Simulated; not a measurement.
# Sr2H2Br2, a composed functional: a self-consistent calculation at fixed positions

Program: an electronic-structure code (development build), plane waves with its own PAW datasets. The cell is a slab in vacuum. It was generated, and needn't be a real material.

## Input

Lengths are in Å, energies in eV and positions fractional. Keys for the starting density, mixing and convergence are left out.

```yaml
crystal:
  lattice:
    - [4.23639, 0.0, 0.0]
    - [0.01312, -7.285917, 0.0]
    - [0.0, 0.0, 19.45319628]
  atoms:
    - { symbol: Sr, position: [0.987091, 0.115901, 0.43694619] }
    - { symbol: Sr, position: [0.491835, 0.807447, 0.56305381] }
    - { symbol: H, position: [0.914803, 0.032144, 0.54810765] }
    - { symbol: H, position: [0.500982, 0.98386, 0.45806168] }
    - { symbol: Br, position: [0.966209, 0.694809, 0.44652372] }
    - { symbol: Br, position: [0.461466, 0.328396, 0.5615359] }
kpoints:
  mp_grid: { grid: [4, 3, 1], shift: [0.5, 0.0, 0.0] }
magnetization:
  spin_polarized: false
scf:
  occupations: { method: fermi_dirac, width: 0.0109 }
  lower_state_search: "off"
hamiltonian:
  pseudopotentials: { kind: paw }
  xc: { exchange: pbe, correlation: pbe }
efield:
  axis: 3
  dipole_correction: true
  amplitude: 0.277
basis:
  ecutwfc: 420
```

## Result

- Free energy: -12691.7679 eV per cell, -2115.2947 eV per atom (its zero depends on the PAW datasets)
- Energy extrapolated to zero smearing: -12691.7679 eV per cell
- Valence electrons: 36
- k-points at the start of the run: 6
- Spin: not polarised

Electrons near each atom are the smooth valence density's integral over a sphere (radii in Å: Sr 1.40, H 0.66, Br 1.40). The spheres may overlap, only waves up to 11 Å⁻¹ are summed, and the values aren't ionic charges.

| Atom | Electrons |
|---|---|
| Sr 1 | 8.02 |
| Sr 2 | 7.95 |
| H 3 | 0.62 |
| H 4 | 0.65 |
| Br 5 | 6.08 |
| Br 6 | 6.02 |

Long-wave Fourier components of the smooth valence density, as the integral over the cell of the density times exp(-iG·r), in electrons:

| h k l | d, Å | Re | Im |
|---|---|---|---|
| 0 0 1 | 19.453 | -32.9 | 0.34 |
| 0 0 2 | 9.727 | 24.4 | -0.53 |
| 0 1 0 | 7.286 | 6.09 | 2.41 |
| 0 1 1 | 6.823 | -6.25 | -3.90 |
| 0 1 -1 | 6.823 | -4.98 | -0.70 |
| 0 0 3 | 6.484 | -13.2 | 0.46 |
| 0 1 2 | 5.831 | 5.52 | 4.74 |
| 0 1 -2 | 5.831 | 3.08 | -0.82 |
| 0 0 4 | 4.863 | 2.14 | -0.17 |
| 0 1 3 | 4.844 | -4.07 | -4.72 |
| 0 1 -3 | 4.844 | -0.77 | 1.84 |
| 1 0 0 | 4.236 | -0.12 | 0.54 |
| 1 0 1 | 4.139 | 0.93 | -7.82 |
| 1 0 -1 | 4.139 | -0.83 | 6.77 |

This state isn't known to be the ground state.
